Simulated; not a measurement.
# Co2O6BaPr, r2SCAN +U: a self-consistent calculation at fixed positions

Program: an electronic-structure code (development build), plane waves with its own PAW datasets. The cell is strained, with displaced atoms. It was generated, and needn't be a real material.

## Input

Lengths are in Å, energies in eV and positions fractional. Keys for the starting density, mixing and convergence are left out.

```yaml
crystal:
  lattice:
    - [3.98055, 0.003956, -0.017044]
    - [0.003956, 3.959437, -0.004946]
    - [-0.033283, -0.009658, 7.722074]
  atoms:
    - { symbol: Co, position: [0.512862, 0.494345, 0.257428] }
    - { symbol: Co, position: [0.539675, 0.52373, 0.761426] }
    - { symbol: O, position: [0.503931, 0.005734, 0.233152] }
    - { symbol: O, position: [0.02742, 0.519992, 0.216433] }
    - { symbol: O, position: [0.50927, 0.994689, 0.767189] }
    - { symbol: O, position: [0.988311, 0.498518, 0.800005] }
    - { symbol: Ba, position: [0.954375, 0.003932, 0.010538] }
    - { symbol: Pr, position: [0.012996, 0.975817, 0.488688] }
    - { symbol: O, position: [0.46979, 0.467081, 0.005843] }
    - { symbol: O, position: [0.547111, 0.493412, 0.502677] }
kpoints:
  mp_grid: { grid: [5, 5, 3], shift: [0.5, 0.5, 0.5] }
magnetization:
  spin_polarized: true
scf:
  occupations: { method: gaussian, width: 0.0112 }
hamiltonian:
  pseudopotentials: { kind: paw }
  xc: r2scan
  hubbard:
    projectors: all-electron-ortho-atomic
    sites:
      - { species: Co, l: d, u_eff: 1.93 }
      - { species: Pr, l: f, u_eff: 2.19 }
      - { species: O, l: p, u_eff: 0.0 }
    v: [{ species: [Co, O], l: [d, p], v: 1.5, r_cut: 2.173 }]
basis:
  ecutwfc: 500
```

## Result

- Free energy: -26590.7016 eV per cell, -2659.0702 eV per atom (its zero depends on the PAW datasets)
- Energy extrapolated to zero smearing: -26590.7015 eV per cell
- Valence electrons: 93
- k-points at the start of the run: 38
- Spin: collinear
- Total spin moment of the cell: about 7.0 μB

Electrons near each atom are the smooth valence density's integral over a sphere (radii in Å: Co 1.39, O 0.95, Ba 1.40, Pr 1.40). The spheres may overlap, only waves up to 11 Å⁻¹ are summed, and the values aren't ionic charges. The spin moments are the program's own, from other spheres that don't overlap.

| Atom | Electrons | Spin moment, μB |
|---|---|---|
| Co 1 | 17.26 | 1.67 |
| Co 2 | 17.29 | 2.35 |
| O 3 | 5.68 | -0.03 |
| O 4 | 5.67 | -0.03 |
| O 5 | 5.66 | 0.10 |
| O 6 | 5.66 | 0.22 |
| Ba 7 | 7.58 | 0.02 |
| Pr 8 | 10.13 | 1.99 |
| O 9 | 5.64 | 0.15 |
| O 10 | 5.69 | 0.04 |

Long-wave Fourier components of the smooth valence density, as the integral over the cell of the density times exp(-iG·r), in electrons:

| h k l | d, Å | Re | Im |
|---|---|---|---|
| 0 0 1 | 7.722 | 2.04 | -1.69 |
| 1 0 0 | 3.980 | -24.7 | 5.92 |
| 0 1 0 | 3.959 | -24.9 | 1.92 |
| 0 0 2 | 3.861 | -23.5 | 4.04 |
| 1 0 -1 | 3.550 | 2.36 | -0.04 |
| 0 1 -1 | 3.527 | -1.66 | -1.28 |
| 1 0 1 | 3.526 | -4.78 | -0.69 |
| 0 1 1 | 3.520 | -5.87 | -2.02 |
| 1 1 0 | 2.810 | 22.0 | -2.24 |
| 1 -1 0 | 2.804 | 22.7 | -4.10 |
| 1 0 -2 | 2.783 | 24.5 | -1.69 |
| 0 1 -2 | 2.768 | 21.9 | 0.64 |
| 0 1 2 | 2.761 | 21.4 | -4.94 |
| 1 0 2 | 2.760 | 22.7 | -4.12 |

This state isn't known to be the ground state. An open f shell has many self-consistent states, and a run often ends in a higher one.
